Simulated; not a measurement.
# TlS2Cr, a composed functional: a self-consistent calculation at fixed positions

Program: an electronic-structure code (development build), plane waves with its own PAW datasets. The cell is strained, with displaced atoms. It was generated, and needn't be a real material.

## Input

Lengths are in Å, energies in eV and positions fractional. Keys for the starting density, mixing and convergence are left out.

```yaml
crystal:
  lattice:
    - [3.525507, 0.019821, 0.044269]
    - [-1.745588, 3.055264, -0.052021]
    - [-1.665607, 0.940541, 7.249507]
  atoms:
    - { symbol: Tl, position: [0.160487, 0.832959, 0.501995] }
    - { symbol: S, position: [0.378092, 0.613257, 0.168255] }
    - { symbol: Cr, position: [0.971041, 0.980149, 0.003609], spin: 3.0 }
    - { symbol: S, position: [0.605986, 0.381287, 0.838578] }
kpoints:
  mp_grid: { grid: [4, 4, 2], shift: [0, 0, 0] }
magnetization:
  spin_polarized: true
scf:
  occupations: { method: gaussian, width: 0.013 }
hamiltonian:
  pseudopotentials: { kind: paw }
  xc:
    exchange: pbe
    correlation: pbe
    exx: { coeff: 0.343, omega: 0.121 }
basis:
  ecutwfc: 420
```

## Result

The hybrid ran on the mesh above. Its free energy and density were then corrected to a 6×6×3 mesh, by adding the change that a PBE run showed between the two meshes.

- Free energy: -16634.2042 eV per cell, -4158.5510 eV per atom (its zero depends on the PAW datasets)
- Valence electrons: 39
- k-points at the start of the run: 20
- Spin: collinear
- Total spin moment of the cell: about 3.0 μB

Electrons near each atom are the smooth valence density's integral over a sphere (radii in Å: Tl 1.40, S 1.32, Cr 1.40). The spheres may overlap, only waves up to 11 Å⁻¹ are summed, and the values aren't ionic charges. The spin moments are the program's own, from other spheres that don't overlap.

| Atom | Electrons | Spin moment, μB |
|---|---|---|
| Tl 1 | 11.17 | 0.00 |
| S 2 | 5.53 | -0.08 |
| Cr 3 | 13.54 | 2.79 |
| S 4 | 5.52 | -0.07 |

Long-wave Fourier components of the smooth valence density, as its integral over the cell times exp(-iG·r), in electrons:

| h k l | d, Å | Re | Im |
|---|---|---|---|
| 0 0 1 | 7.279 | 6.85 | -0.26 |
| 0 0 2 | 3.639 | 15.2 | -0.53 |
| 1 0 0 | 3.046 | 8.84 | -4.48 |
| 0 1 0 | 3.043 | 8.72 | 7.22 |
| 1 -1 -1 | 2.998 | 8.20 | 6.69 |
| 1 -1 0 | 2.953 | 6.70 | -5.50 |
| 1 0 -1 | 2.947 | 6.27 | 7.66 |
| 0 1 1 | 2.936 | 6.71 | -4.92 |
| 0 1 -1 | 2.695 | 1.43 | -4.26 |
| 1 0 1 | 2.690 | 1.22 | 6.52 |
| 1 -1 -2 | 2.621 | 2.02 | -4.75 |
| 1 -1 1 | 2.533 | 14.4 | 5.32 |
| 1 0 -2 | 2.498 | 14.3 | -2.49 |
| 0 1 2 | 2.486 | 14.3 | 5.30 |

This state isn't known to be the ground state.
